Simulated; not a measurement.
# Zn2B2O8Ag4, r2SCAN: a self-consistent calculation at fixed positions

Program: an electronic-structure code (development build), plane waves with its own PAW datasets. The cell is a known structure type with other elements put in, at an estimated volume. It was generated, and needn't be a real material.

## Input

Lengths are in Å, energies in eV and positions fractional. Keys for the starting density, mixing and convergence are left out.

```yaml
crystal:
  lattice:
    - [6.799002, 0.0, 0.0]
    - [0.0, 5.359387, 0.0]
    - [0.040395, 0.0, 5.284349]
  atoms:
    - { symbol: Zn, position: [0.0, 0.192, 0.001] }
    - { symbol: Zn, position: [0.5, 0.808, 0.501] }
    - { symbol: B, position: [0.252, 0.698, 0.022] }
    - { symbol: B, position: [0.752, 0.302, 0.522] }
    - { symbol: O, position: [0.712, 0.587, 0.429] }
    - { symbol: O, position: [0.212, 0.413, 0.929] }
    - { symbol: Ag, position: [0.5, 0.198, 0.001] }
    - { symbol: Ag, position: [0.0, 0.802, 0.501] }
    - { symbol: O, position: [0.299, 0.705, 0.303] }
    - { symbol: O, position: [0.799, 0.295, 0.803] }
    - { symbol: Ag, position: [0.75, 0.7, 0.0] }
    - { symbol: Ag, position: [0.25, 0.3, 0.5] }
    - { symbol: O, position: [0.95, 0.212, 0.352] }
    - { symbol: O, position: [0.45, 0.788, 0.852] }
    - { symbol: O, position: [0.566, 0.15, 0.44] }
    - { symbol: O, position: [0.066, 0.85, 0.94] }
kpoints:
  mp_grid: { grid: [3, 4, 4], shift: [0.0, 0.0, 0.0] }
magnetization:
  spin_polarized: false
scf:
  occupations: { method: tetrahedron }
  lower_state_search: "off"
hamiltonian:
  pseudopotentials: { kind: paw }
  xc: r2scan
basis:
  ecutwfc: 500
```

## Result

- Free energy: -41924.9135 eV per cell, -2620.3071 eV per atom (its zero depends on the PAW datasets)
- Valence electrons: 154
- k-points at the start of the run: 21
- Spin: not polarised

Electrons near each atom are the smooth valence density's integral over a sphere (radii in Å: Zn 1.40, B 1.15, O 0.95, Ag 1.40). The spheres may overlap, only waves up to 11 Å⁻¹ are summed, and the values aren't ionic charges.

| Atom | Electrons |
|---|---|
| Zn 1 | 12.41 |
| Zn 2 | 12.41 |
| B 3 | 3.69 |
| B 4 | 3.69 |
| O 5 | 5.70 |
| O 6 | 5.70 |
| Ag 7 | 17.89 |
| Ag 8 | 17.89 |
| O 9 | 5.80 |
| O 10 | 5.80 |
| Ag 11 | 17.93 |
| Ag 12 | 17.93 |
| O 13 | 5.68 |
| O 14 | 5.68 |
| O 15 | 5.73 |
| O 16 | 5.73 |

Long-wave Fourier components of the smooth valence density, as its integral over the cell times exp(-iG·r), in electrons:

| h k l | d, Å | Re | Im |
|---|---|---|---|
| 0 1 0 | 5.359 | 3.00 | 0.00 |
| 1 1 0 | 4.209 | -14.7 | 4.34 |
| 1 -1 0 | 4.209 | 14.7 | -4.34 |
| 1 0 1 | 4.188 | -6.16 | 14.8 |
| 1 0 -1 | 4.157 | -3.36 | 15.4 |
| 0 1 1 | 3.763 | 0.70 | -8.91 |
| 0 1 -1 | 3.763 | -0.70 | -8.91 |
| 2 0 0 | 3.399 | 13.1 | -0.24 |
| 1 1 1 | 3.300 | -0.39 | -5.16 |
| 1 -1 1 | 3.300 | -0.39 | -5.16 |
| 1 1 -1 | 3.285 | -1.37 | -2.28 |
| 1 -1 -1 | 3.285 | -1.37 | -2.28 |
| 2 1 0 | 2.871 | 35.7 | -0.57 |
| 2 -1 0 | 2.871 | 35.7 | -0.57 |

This state isn't known to be the ground state.
